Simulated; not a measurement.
# Cr8Nb4, a composed functional +U: a self-consistent calculation at fixed positions

Program: an electronic-structure code (development build), plane waves with its own PAW datasets. The cell is a known structure type with other elements put in, then strained and with its atoms displaced. It was generated, and needn't be a real material.

## Input

Lengths are in Å, energies in eV and positions fractional. Keys for the starting density, mixing and convergence are left out.

```yaml
crystal:
  lattice:
    - [5.01157, 0.055229, -0.089789]
    - [-2.457955, 4.383046, -0.018224]
    - [-0.145734, -0.118294, 8.155266]
  atoms:
    - { symbol: Cr, position: [0.857272, 0.659133, 0.250026] }
    - { symbol: Cr, position: [0.195763, 0.863899, 0.768092] }
    - { symbol: Cr, position: [0.301829, 0.172815, 0.227956] }
    - { symbol: Cr, position: [0.180838, 0.347297, 0.748994] }
    - { symbol: Cr, position: [0.789392, 0.201896, 0.243432] }
    - { symbol: Cr, position: [0.683096, 0.861908, 0.745892] }
    - { symbol: Cr, position: [0.969066, 0.961714, 0.014038] }
    - { symbol: Cr, position: [0.006555, 0.003001, 0.526732] }
    - { symbol: Nb, position: [0.319913, 0.679432, 0.08187] }
    - { symbol: Nb, position: [0.657511, 0.306912, 0.555343] }
    - { symbol: Nb, position: [0.301905, 0.652624, 0.445317] }
    - { symbol: Nb, position: [0.613369, 0.298486, 0.946368] }
kpoints:
  mp_grid: { grid: [4, 4, 3], shift: [0.0, 0.0, 0.5] }
magnetization:
  spin_polarized: false
scf:
  occupations: { method: fermi_dirac }
  lower_state_search: "off"
hamiltonian:
  pseudopotentials: { kind: paw }
  xc: { exchange: slater, correlation: pbe }
  hubbard:
    projectors: all-electron-ortho-atomic
    sites: [{ species: Cr, l: d, u_eff: 4.39 }]
basis:
  ecutwfc: 420
```

## Result

- Free energy: -43925.6446 eV per cell, -3660.4704 eV per atom (its zero depends on the PAW datasets)
- Energy extrapolated to zero smearing: -43925.4469 eV per cell
- Valence electrons: 164
- k-points at the start of the run: 26
- Spin: not polarised

Electrons near each atom are the smooth valence density's integral over a sphere (radii in Å: Cr 1.40, Nb 1.40). The spheres may overlap, only waves up to 11 Å⁻¹ are summed, and the values aren't ionic charges.

| Atom | Electrons |
|---|---|
| Cr 1 | 13.93 |
| Cr 2 | 13.82 |
| Cr 3 | 13.86 |
| Cr 4 | 13.70 |
| Cr 5 | 13.89 |
| Cr 6 | 13.76 |
| Cr 7 | 13.85 |
| Cr 8 | 13.73 |
| Nb 9 | 11.30 |
| Nb 10 | 11.22 |
| Nb 11 | 11.22 |
| Nb 12 | 11.32 |

Eigenvalues of the Hubbard occupation matrices (for one spin):

- Cr 1 3d: 0.40 0.46 0.51 0.58 0.66
- Cr 2 3d: 0.36 0.45 0.56 0.60 0.64
- Cr 3 3d: 0.41 0.48 0.52 0.55 0.64
- Cr 4 3d: 0.37 0.43 0.55 0.60 0.63
- Cr 5 3d: 0.38 0.43 0.44 0.66 0.69
- Cr 6 3d: 0.43 0.45 0.53 0.56 0.62
- Cr 7 3d: 0.37 0.42 0.47 0.65 0.69
- Cr 8 3d: 0.34 0.40 0.43 0.69 0.72

Long-wave Fourier components of the smooth valence density, as its integral over the cell times exp(-iG·r), in electrons:

| h k l | d, Å | Re | Im |
|---|---|---|---|
| 0 0 1 | 8.149 | 2.78 | -0.77 |
| 0 1 0 | 4.409 | 18.0 | -2.52 |
| 1 0 0 | 4.395 | 13.7 | -3.21 |
| 1 -1 0 | 4.316 | 8.97 | -5.06 |
| 0 0 2 | 4.074 | -19.2 | -9.96 |
| 1 0 -1 | 3.943 | -10.6 | 2.05 |
| 0 1 -1 | 3.924 | 9.53 | -6.31 |
| 1 -1 -1 | 3.841 | 13.3 | -9.81 |
| 0 1 1 | 3.833 | -3.25 | 9.73 |
| 1 0 1 | 3.797 | 6.06 | -2.77 |
| 1 -1 1 | 3.788 | -10.1 | 1.42 |
| 1 0 -2 | 3.057 | -1.13 | 4.86 |
| 0 1 -2 | 3.035 | 3.68 | 6.98 |
| 1 -1 -2 | 2.988 | -0.01 | 4.39 |

This state isn't known to be the ground state.
